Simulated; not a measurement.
# Ti4Re2Ga4, PBE: a self-consistent calculation at fixed positions

Program: an electronic-structure code (development build), plane waves with its own PAW datasets. The cell is a known structure type with other elements put in, then strained and with its atoms displaced. It was generated, and needn't be a real material.

## Input

Lengths are in Å, energies in eV and positions fractional. Keys for the starting density, mixing and convergence are left out.

```yaml
crystal:
  lattice:
    - [6.479653, 0.138023, 0.017506]
    - [0.138023, 6.541516, 0.149151]
    - [0.009466, 0.080645, 3.454774]
  atoms:
    - { symbol: Ti, position: [0.132752, 0.676967, 0.509299] }
    - { symbol: Ti, position: [0.322106, 0.178332, 0.555308] }
    - { symbol: Ti, position: [0.823075, 0.311249, 0.524697] }
    - { symbol: Ti, position: [0.685724, 0.827804, 0.545892] }
    - { symbol: Re, position: [0.983176, 0.993161, 0.968932] }
    - { symbol: Re, position: [0.521756, 0.510251, 0.998789] }
    - { symbol: Ga, position: [0.398367, 0.89947, 0.981782] }
    - { symbol: Ga, position: [0.10684, 0.370239, 0.062919] }
    - { symbol: Ga, position: [0.62143, 0.115982, 0.953704] }
    - { symbol: Ga, position: [0.867679, 0.620338, 0.000458] }
kpoints:
  mp_grid: { grid: [3, 3, 5], shift: [0.5, 0.5, 0.5] }
magnetization:
  spin_polarized: false
scf:
  occupations: { method: fermi_dirac }
  lower_state_search: "off"
hamiltonian:
  pseudopotentials: { kind: paw }
  xc: pbe
basis:
  ecutwfc: 420
```

## Result

- Free energy: -46866.8244 eV per cell, -4686.6824 eV per atom (its zero depends on the PAW datasets)
- Energy extrapolated to zero smearing: -46866.7548 eV per cell
- Valence electrons: 130
- k-points at the start of the run: 23
- Spin: not polarised

Electrons near each atom are the smooth valence density's integral over a sphere (radii in Å: Ti 1.40, Re 1.40, Ga 1.40). The spheres may overlap, only waves up to 11 Å⁻¹ are summed, and the values aren't ionic charges.

| Atom | Electrons |
|---|---|
| Ti 1 | 11.02 |
| Ti 2 | 11.15 |
| Ti 3 | 11.23 |
| Ti 4 | 11.33 |
| Re 5 | 13.73 |
| Re 6 | 13.56 |
| Ga 7 | 12.92 |
| Ga 8 | 12.80 |
| Ga 9 | 13.23 |
| Ga 10 | 13.17 |

Long-wave Fourier components of the smooth valence density, as its integral over the cell times exp(-iG·r), in electrons:

| h k l | d, Å | Re | Im |
|---|---|---|---|
| 0 1 0 | 6.532 | 2.59 | -0.49 |
| 1 0 0 | 6.475 | 2.24 | 7.58 |
| 1 1 0 | 4.699 | -12.5 | 0.04 |
| 1 -1 0 | 4.505 | -6.48 | -1.80 |
| 0 0 1 | 3.452 | 25.1 | 8.99 |
| 0 2 0 | 3.266 | 2.27 | -1.17 |
| 2 0 0 | 3.238 | 6.16 | -1.79 |
| 0 1 1 | 3.112 | 0.55 | 9.23 |
| 1 0 1 | 3.051 | -7.37 | -2.38 |
| 1 0 -1 | 3.041 | 0.62 | 7.98 |
| 0 1 -1 | 2.996 | 1.38 | -7.57 |
| 1 2 0 | 2.967 | -0.27 | 1.47 |
| 2 1 0 | 2.951 | -2.76 | 7.86 |
| 1 -2 0 | 2.868 | -9.02 | -0.15 |

This state isn't known to be the ground state.
